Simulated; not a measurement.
# Se6Mn2Th2, PBE +U: a self-consistent calculation at fixed positions

Program: an electronic-structure code (development build), plane waves with its own PAW datasets. The cell is a known structure type with other elements put in, then strained and with its atoms displaced. It was generated, and needn't be a real material.

## Input

Lengths are in Å, energies in eV and positions fractional. Keys for the starting density, mixing and convergence are left out.

```yaml
crystal:
  lattice:
    - [4.036632, 0.009965, 0.033981]
    - [2.002212, -6.606162, -0.110867]
    - [-0.079078, -0.184123, -9.439403]
  atoms:
    - { symbol: Se, position: [0.107415, 0.834481, 0.744844] }
    - { symbol: Se, position: [0.922976, 0.167958, 0.262672] }
    - { symbol: Mn, position: [0.01537, 0.994802, 0.017487] }
    - { symbol: Mn, position: [0.984041, 0.013941, 0.499276] }
    - { symbol: Th, position: [0.748821, 0.501382, 0.746377] }
    - { symbol: Th, position: [0.217, 0.486217, 0.257363] }
    - { symbol: Se, position: [0.351021, 0.283501, 0.937235] }
    - { symbol: Se, position: [0.596668, 0.733152, 0.431001] }
    - { symbol: Se, position: [0.641139, 0.671447, 0.063345] }
    - { symbol: Se, position: [0.349578, 0.272166, 0.562684] }
kpoints:
  mp_grid: { grid: [5, 3, 2], shift: [0.0, 0.0, 0.5] }
magnetization:
  spin_polarized: true
  magnetic_field: -4.05
scf:
  occupations: { method: methfessel_paxton, width: 0.0109 }
hamiltonian:
  pseudopotentials: { kind: paw }
  xc: pbe
  hubbard:
    projectors: all-electron-ortho-atomic
    sites: [{ species: Mn, l: d, u_eff: 1.3 }]
basis:
  ecutwfc: 420
```

## Result

- Free energy: -67090.3650 eV per cell, -6709.0365 eV per atom (its zero depends on the PAW datasets)
- Energy extrapolated to zero smearing: -67090.3650 eV per cell
- Valence electrons: 150
- k-points at the start of the run: 15
- Spin: collinear
- Total spin moment of the cell: about 0.0 μB

Electrons near each atom are the smooth valence density's integral over a sphere (radii in Å: Se 1.40, Mn 1.40, Th 1.40). The spheres may overlap, only waves up to 11 Å⁻¹ are summed, and the values aren't ionic charges. The spin moments are the program's own, from other spheres that don't overlap.

| Atom | Electrons | Spin moment, μB |
|---|---|---|
| Se 1 | 15.10 | 0.00 |
| Se 2 | 15.25 | 0.00 |
| Mn 3 | 13.70 | 4.37 |
| Mn 4 | 13.99 | -4.14 |
| Th 5 | 8.44 | -0.02 |
| Th 6 | 8.49 | -0.02 |
| Se 7 | 15.05 | 0.03 |
| Se 8 | 15.04 | -0.04 |
| Se 9 | 15.08 | 0.03 |
| Se 10 | 15.09 | -0.04 |

Long-wave Fourier components of the smooth valence density, as its integral over the cell times exp(-iG·r), in electrons:

| h k l | d, Å | Re | Im |
|---|---|---|---|
| 0 0 1 | 9.433 | -2.33 | -2.18 |
| 0 1 0 | 6.607 | 9.99 | -2.90 |
| 0 1 1 | 5.513 | -9.84 | 1.10 |
| 0 1 -1 | 5.316 | -2.21 | 0.97 |
| 0 0 2 | 4.716 | 20.9 | -0.33 |
| 0 1 2 | 3.911 | 14.8 | -1.35 |
| 1 0 0 | 3.865 | 12.1 | -5.26 |
| 1 1 0 | 3.855 | 15.6 | -7.67 |
| 0 1 -2 | 3.770 | 12.6 | -2.34 |
| 1 0 -1 | 3.611 | -16.4 | 2.15 |
| 1 1 -1 | 3.575 | 16.9 | 0.19 |
| 1 1 1 | 3.563 | -16.0 | -1.48 |
| 1 0 1 | 3.543 | 17.6 | -1.82 |
| 0 2 0 | 3.304 | -20.5 | -4.51 |

This state isn't known to be the ground state.
